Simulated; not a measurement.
# Ni7Ir6, PBE: a self-consistent calculation at fixed positions

Program: an electronic-structure code (development build), plane waves with its own PAW datasets. The cell is a known structure type with other elements put in, then strained and with its atoms displaced. It was generated, and needn't be a real material.

## Input

Lengths are in Å, energies in eV and positions fractional. Keys for the starting density, mixing and convergence are left out.

```yaml
crystal:
  lattice:
    - [2.344168, 4.064056, -0.001157]
    - [-2.345538, 4.064847, -0.00124]
    - [0.000606, -2.712116, 8.405976]
  atoms:
    - { symbol: Ni, position: [0.103501, 0.102076, 0.790626] }
    - { symbol: Ni, position: [0.575816, 0.079282, 0.762031] }
    - { symbol: Ni, position: [0.099219, 0.561707, 0.77049] }
    - { symbol: Ni, position: [0.392261, 0.904551, 0.237429] }
    - { symbol: Ni, position: [0.930497, 0.910178, 0.227248] }
    - { symbol: Ni, position: [0.890769, 0.432713, 0.228626] }
    - { symbol: Ir, position: [0.176046, 0.165613, 0.490978] }
    - { symbol: Ir, position: [0.844141, 0.841551, 0.509051] }
    - { symbol: Ni, position: [0.039734, 0.00134, 0.008701] }
    - { symbol: Ir, position: [0.429832, 0.444857, 0.357197] }
    - { symbol: Ir, position: [0.544197, 0.548509, 0.644764] }
    - { symbol: Ir, position: [0.319338, 0.34139, 0.026309] }
    - { symbol: Ir, position: [0.668478, 0.647724, 0.969113] }
kpoints:
  mp_grid: { grid: [5, 5, 2], shift: [0.5, 0.5, 0.0] }
magnetization:
  spin_polarized: false
scf:
  occupations: { method: fermi_dirac, width: 0.1026 }
  lower_state_search: "off"
hamiltonian:
  pseudopotentials: { kind: paw }
  xc: pbe
basis:
  ecutwfc: 420
```

## Result

- Free energy: -112486.8004 eV per cell, -8652.8308 eV per atom (its zero depends on the PAW datasets)
- Energy extrapolated to zero smearing: -112486.3652 eV per cell
- Valence electrons: 228
- k-points at the start of the run: 26
- Spin: not polarised

Electrons near each atom are the smooth valence density's integral over a sphere (radii in Å: Ni 1.38, Ir 1.40). The spheres may overlap, only waves up to 11 Å⁻¹ are summed, and the values aren't ionic charges.

| Atom | Electrons |
|---|---|
| Ni 1 | 18.41 |
| Ni 2 | 18.22 |
| Ni 3 | 18.26 |
| Ni 4 | 18.40 |
| Ni 5 | 18.29 |
| Ni 6 | 18.21 |
| Ir 7 | 16.03 |
| Ir 8 | 15.96 |
| Ni 9 | 18.22 |
| Ir 10 | 16.18 |
| Ir 11 | 16.16 |
| Ir 12 | 16.07 |
| Ir 13 | 15.99 |

Long-wave Fourier components of the smooth valence density, as its integral over the cell times exp(-iG·r), in electrons:

| h k l | d, Å | Re | Im |
|---|---|---|---|
| 0 0 1 | 8.405 | 11.3 | -0.74 |
| 0 0 2 | 4.203 | -30.1 | 1.99 |
| 1 1 -1 | 4.013 | 14.2 | -0.45 |
| 0 1 0 | 4.011 | 13.6 | -1.53 |
| 1 0 0 | 4.010 | 17.5 | -11.5 |
| 1 1 0 | 3.868 | -4.76 | -6.26 |
| 0 1 -1 | 3.867 | -3.64 | 0.55 |
| 1 0 -1 | 3.866 | 6.57 | 0.94 |
| 1 1 -2 | 3.417 | 9.70 | 3.29 |
| 0 1 1 | 3.414 | 16.1 | -2.66 |
| 1 0 1 | 3.414 | 16.9 | -8.02 |
| 0 1 -2 | 3.164 | -9.65 | -1.76 |
| 1 1 1 | 3.164 | -8.97 | -16.3 |
| 1 0 -2 | 3.164 | -10.8 | -1.08 |

This state isn't known to be the ground state.
